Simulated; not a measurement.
# Cl4S4Yb2, r2SCAN +U: a self-consistent calculation at fixed positions

Program: an electronic-structure code (development build), plane waves with its own PAW datasets. The cell is a known structure type with other elements put in, then strained and with its atoms displaced. It was generated, and needn't be a real material.

## Input

Lengths are in Å, energies in eV and positions fractional. Keys for the starting density, mixing and convergence are left out.

```yaml
crystal:
  lattice:
    - [6.479927, -0.023993, 0.037001]
    - [-3.257159, 5.906848, 0.008587]
    - [-2.666308, 1.883794, 6.652422]
  atoms:
    - { symbol: Cl, position: [0.589413, 0.350127, 0.224417], spin: 0.0 }
    - { symbol: Cl, position: [0.428118, 0.657582, 0.783353], spin: 0.0 }
    - { symbol: S, position: [0.917398, 0.10909, 0.679168], spin: 0.0 }
    - { symbol: S, position: [0.072413, 0.899791, 0.331908], spin: 0.0 }
    - { symbol: Cl, position: [0.154604, 0.505234, 0.215596], spin: 0.0 }
    - { symbol: Cl, position: [0.827179, 0.473887, 0.796083], spin: 0.0 }
    - { symbol: S, position: [0.271153, 0.037374, 0.857571], spin: 0.0 }
    - { symbol: S, position: [0.745083, 0.960961, 0.136957], spin: 0.0 }
    - { symbol: Yb, position: [0.14344, 0.261563, 0.003729], spin: 1.0 }
    - { symbol: Yb, position: [0.860104, 0.733895, 0.010812], spin: -1.0 }
kpoints:
  mp_grid: { grid: [3, 3, 3], shift: [0.5, 0.5, 0.0] }
magnetization:
  spin_polarized: true
scf:
  occupations: { method: fermi_dirac }
hamiltonian:
  pseudopotentials: { kind: paw }
  xc: r2scan
  hubbard:
    projectors: all-electron-ortho-atomic
    sites: [{ species: Yb, l: f, u_eff: 2.96 }]
basis:
  ecutwfc: 500
```

## Result

- Free energy: -35580.0656 eV per cell, -3558.0066 eV per atom (its zero depends on the PAW datasets)
- Energy extrapolated to zero smearing: -35579.9781 eV per cell
- Valence electrons: 100
- k-points at the start of the run: 14
- Spin: collinear
- Total spin moment of the cell: about 0.2 μB

Electrons near each atom are the smooth valence density's integral over a sphere (radii in Å: Cl 1.28, S 1.32, Yb 1.40). The spheres may overlap, only waves up to 11 Å⁻¹ are summed, and the values aren't ionic charges. The spin moments are the program's own, from other spheres that don't overlap.

| Atom | Electrons | Spin moment, μB |
|---|---|---|
| Cl 1 | 6.28 | -0.01 |
| Cl 2 | 6.26 | 0.02 |
| S 3 | 5.10 | 0.18 |
| S 4 | 5.20 | -0.14 |
| Cl 5 | 6.25 | 0.01 |
| Cl 6 | 6.22 | 0.00 |
| S 7 | 5.07 | 0.23 |
| S 8 | 5.25 | -0.14 |
| Yb 9 | 22.03 | 0.89 |
| Yb 10 | 22.06 | -0.90 |

Long-wave Fourier components of the smooth valence density, as its integral over the cell times exp(-iG·r), in electrons:

| h k l | d, Å | Re | Im |
|---|---|---|---|
| 0 0 1 | 6.659 | 50.3 | -1.90 |
| 0 1 0 | 5.668 | -5.33 | -0.81 |
| 1 0 0 | 5.546 | 29.5 | 0.91 |
| 1 -1 -1 | 5.339 | 30.6 | 1.20 |
| 1 -1 0 | 5.125 | 28.9 | -0.57 |
| 0 1 1 | 5.056 | -5.72 | 0.58 |
| 1 0 -1 | 4.762 | 21.0 | 2.51 |
| 1 0 1 | 3.891 | 19.7 | -1.85 |
| 0 1 -1 | 3.828 | -3.81 | -0.63 |
| 1 -1 -2 | 3.599 | 17.7 | 1.67 |
| 1 -1 1 | 3.407 | 20.9 | -1.87 |
| 1 -2 -1 | 3.365 | -19.2 | 0.43 |
| 1 1 0 | 3.348 | -20.6 | -0.99 |
| 0 0 2 | 3.329 | 15.3 | -2.11 |

This state isn't known to be the ground state.
